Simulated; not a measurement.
# Li2Mn2O4, r2SCAN +U: a self-consistent calculation at fixed positions

Program: an electronic-structure code (development build), plane waves with its own PAW datasets. The cell is a known structure type with other elements put in, at an estimated volume. It was generated, and needn't be a real material.

## Input

Lengths are in Å, energies in eV and positions fractional. Keys for the starting density, mixing and convergence are left out.

```yaml
crystal:
  lattice:
    - [2.78158385, 0.0, 0.0]
    - [0.0, 5.71196856, 0.0]
    - [0.0, 0.0, 4.53941787]
  atoms:
    - { symbol: Li, position: [0.0, 0.5, 0.0] }
    - { symbol: Li, position: [0.5, 0.75, 0.5] }
    - { symbol: Mn, position: [0.0, 0.0, 0.0], spin: 4.5 }
    - { symbol: Mn, position: [0.5, 0.25, 0.5], spin: -4.5 }
    - { symbol: O, position: [0.0, 0.46, 0.5] }
    - { symbol: O, position: [0.5, 0.21, 0.0] }
    - { symbol: O, position: [0.5, 0.79, 0.0] }
    - { symbol: O, position: [0.0, 0.04, 0.5] }
kpoints:
  mp_grid: { grid: [6, 3, 4], shift: [0.0, 0.5, 0.5] }
magnetization:
  spin_polarized: true
scf:
  occupations: { method: gaussian, width: 0.2924 }
hamiltonian:
  pseudopotentials: { kind: paw }
  xc: r2scan
  hubbard:
    projectors: all-electron-ortho-atomic
    sites: [{ species: Mn, l: d, u_eff: 4.13 }]
basis:
  ecutwfc: 500
```

## Result

- Free energy: -10495.2780 eV per cell, -1311.9098 eV per atom (its zero depends on the PAW datasets)
- Energy extrapolated to zero smearing: -10495.2780 eV per cell
- Valence electrons: 60
- k-points at the start of the run: 16
- Spin: collinear
- Total spin moment of the cell: about 0.0 μB

Electrons near each atom are the smooth valence density's integral over a sphere (radii in Å: Li 1.40, Mn 1.40, O 0.95). The spheres may overlap, only waves up to 11 Å⁻¹ are summed, and the values aren't ionic charges. The spin moments are the program's own, from other spheres that don't overlap.

| Atom | Electrons | Spin moment, μB |
|---|---|---|
| Li 1 | 3.06 | 0.00 |
| Li 2 | 3.06 | 0.00 |
| Mn 3 | 15.82 | 3.24 |
| Mn 4 | 15.82 | -3.24 |
| O 5 | 5.84 | -0.01 |
| O 6 | 5.90 | -0.08 |
| O 7 | 5.84 | 0.01 |
| O 8 | 5.90 | 0.08 |

Long-wave Fourier components of the smooth valence density, as its integral over the cell times exp(-iG·r), in electrons:

| h k l | d, Å | Re | Im |
|---|---|---|---|
| 0 1 0 | 5.712 | 13.4 | -13.4 |
| 0 1 1 | 3.554 | 11.6 | 11.6 |
| 0 1 -1 | 3.554 | 11.6 | 11.6 |
| 1 1 0 | 2.501 | 5.42 | 5.42 |
| 1 -1 0 | 2.501 | 5.42 | -5.42 |
| 0 2 1 | 2.417 | 7.58 | 0.00 |
| 0 2 -1 | 2.417 | 7.58 | 0.00 |
| 1 0 1 | 2.372 | 5.63 | 0.00 |
| 1 0 -1 | 2.372 | 5.63 | 0.00 |
| 0 0 2 | 2.270 | 34.3 | 0.00 |
| 1 1 1 | 2.190 | 4.88 | -4.88 |
| 1 1 -1 | 2.190 | 4.88 | -4.88 |
| 1 -1 1 | 2.190 | 4.88 | 4.88 |
| 1 -1 -1 | 2.190 | 4.88 | 4.88 |

This state isn't known to be the ground state.
